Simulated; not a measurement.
# Lu4I4O4, r2SCAN: a self-consistent calculation at fixed positions

Program: an electronic-structure code (development build), plane waves with its own PAW datasets. The cell is a crystal's, with a point defect. It was generated, and needn't be a real material.

## Input

Lengths are in Å, energies in eV and positions fractional. Keys for the starting density, mixing and convergence are left out.

```yaml
crystal:
  lattice:
    - [7.972759, 0.146866, -0.023532]
    - [0.073433, 3.973727, 0.023068]
    - [-0.028021, 0.054936, 9.590428]
  atoms:
    - { symbol: Lu, position: [0.377127, 0.754084, 0.375898] }
    - { symbol: Lu, position: [0.882642, 0.745882, 0.380846] }
    - { symbol: Lu, position: [0.130704, 0.244541, 0.62013] }
    - { symbol: I, position: [0.621832, 0.273283, 0.617842] }
    - { symbol: I, position: [0.126844, 0.269994, 0.168515] }
    - { symbol: I, position: [0.609903, 0.241329, 0.185549] }
    - { symbol: I, position: [0.381833, 0.730496, 0.831982] }
    - { symbol: Lu, position: [0.872398, 0.723774, 0.821224] }
    - { symbol: O, position: [0.385123, 0.255656, 0.49489] }
    - { symbol: O, position: [0.870587, 0.262726, 0.492359] }
    - { symbol: O, position: [0.119977, 0.757352, 0.494062] }
    - { symbol: O, position: [0.619391, 0.752331, 0.498721] }
kpoints:
  mp_grid: { grid: [3, 5, 2], shift: [0.5, 0.5, 0.0] }
magnetization:
  spin_polarized: false
scf:
  occupations: { method: methfessel_paxton, width: 0.1848 }
  lower_state_search: "off"
hamiltonian:
  pseudopotentials: { kind: paw }
  xc: r2scan
basis:
  ecutwfc: 500
```

## Result

- Free energy: -91370.6425 eV per cell, -7614.2202 eV per atom (its zero depends on the PAW datasets)
- Energy extrapolated to zero smearing: -91370.6371 eV per cell
- Valence electrons: 192
- k-points at the start of the run: 16
- Spin: not polarised

Electrons near each atom are the smooth valence density's integral over a sphere (radii in Å: Lu 1.40, I 1.40, O 0.95). The spheres may overlap, only waves up to 11 Å⁻¹ are summed, and the values aren't ionic charges.

| Atom | Electrons |
|---|---|
| Lu 1 | 22.81 |
| Lu 2 | 22.85 |
| Lu 3 | 22.77 |
| I 4 | 15.01 |
| I 5 | 15.11 |
| I 6 | 15.14 |
| I 7 | 15.07 |
| Lu 8 | 22.62 |
| O 9 | 5.72 |
| O 10 | 5.70 |
| O 11 | 5.73 |
| O 12 | 5.65 |

Long-wave Fourier components of the smooth valence density, as the integral over the cell of the density times exp(-iG·r), in electrons:

| h k l | d, Å | Re | Im |
|---|---|---|---|
| 0 0 1 | 9.590 | -54.6 | 0.18 |
| 1 0 0 | 7.969 | 8.30 | -1.68 |
| 1 0 -1 | 6.148 | 0.86 | -4.52 |
| 1 0 1 | 6.110 | -4.54 | 13.6 |
| 0 0 2 | 4.795 | -10.6 | 15.4 |
| 1 0 -2 | 4.120 | 9.63 | -3.07 |
| 1 0 2 | 4.097 | -12.1 | -6.20 |
| 2 0 0 | 3.984 | 5.11 | 14.5 |
| 0 1 0 | 3.971 | -6.98 | 14.0 |
| 2 0 -1 | 3.688 | 0.11 | 2.24 |
| 0 1 1 | 3.685 | -2.67 | -5.80 |
| 2 0 1 | 3.671 | -2.25 | -5.12 |
| 0 1 -1 | 3.654 | -0.26 | 2.30 |
| 1 1 0 | 3.608 | -13.0 | -1.11 |

This state isn't known to be the ground state.
